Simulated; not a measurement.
# TmS2Rb, r2SCAN: a self-consistent calculation at fixed positions

Program: an electronic-structure code (development build), plane waves with its own PAW datasets. The cell matches entry 4030788 of the Crystallography Open Database, at 1.021 times its volume per atom.

## Input

Lengths are in Å, energies in eV and positions fractional. Keys for the starting density, mixing and convergence are left out.

```yaml
crystal:
  lattice:
    - [2.023902, 3.505499, 0.0]
    - [-2.023902, 3.505499, 0.0]
    - [-2.023902, 1.168496, 7.665322]
  atoms:
    - { symbol: Tm, position: [0.5, 0.0, 0.5] }
    - { symbol: S, position: [0.2305, 0.539, 0.6915] }
    - { symbol: S, position: [0.7695, 0.461, 0.3085] }
    - { symbol: Rb, position: [0.0, 0.0, 0.0] }
kpoints:
  mp_grid: { grid: [5, 5, 3], shift: [0.0, 0.0, 0.0] }
magnetization:
  spin_polarized: false
scf:
  occupations: { method: methfessel_paxton, width: 0.0106 }
hamiltonian:
  pseudopotentials: { kind: paw }
  xc: r2scan
basis:
  ecutwfc: 500
```

## Result

- Free energy: -18018.9848 eV per cell, -4504.7462 eV per atom (its zero depends on the PAW datasets)
- Energy extrapolated to zero smearing: -18018.9848 eV per cell
- Valence electrons: 44
- k-points at the start of the run: 24
- Spin: not polarised

Electrons near each atom are the smooth valence density's integral over a sphere (radii in Å: Tm 1.40, S 1.32, Rb 1.40). The spheres may overlap, only waves up to 11 Å⁻¹ are summed, and the values aren't ionic charges.

| Atom | Electrons |
|---|---|
| Tm 1 | 20.76 |
| S 2 | 5.35 |
| S 3 | 5.35 |
| Rb 4 | 7.51 |

Long-wave Fourier components of the smooth valence density, as its integral over the cell times exp(-iG·r), in electrons:

| h k l | d, Å | Re | Im |
|---|---|---|---|
| 0 0 1 | 7.665 | -17.5 | 0.00 |
| 0 0 2 | 3.833 | 17.4 | 0.00 |
| 0 1 1 | 3.466 | -11.1 | 0.00 |
| 1 0 0 | 3.466 | -11.1 | 0.00 |
| 1 1 0 | 3.466 | -11.1 | 0.00 |
| 0 1 0 | 3.353 | 15.2 | 0.00 |
| 1 0 -1 | 3.353 | 15.2 | 0.00 |
| 1 1 1 | 3.353 | 15.2 | 0.00 |
| 0 1 2 | 2.993 | 24.6 | 0.00 |
| 1 0 1 | 2.993 | 24.6 | 0.00 |
| 1 1 -1 | 2.993 | 24.6 | 0.00 |
| 0 1 -1 | 2.788 | -8.60 | 0.00 |
| 1 0 -2 | 2.788 | -8.60 | 0.00 |
| 1 1 2 | 2.788 | -8.60 | 0.00 |

This state isn't known to be the ground state.
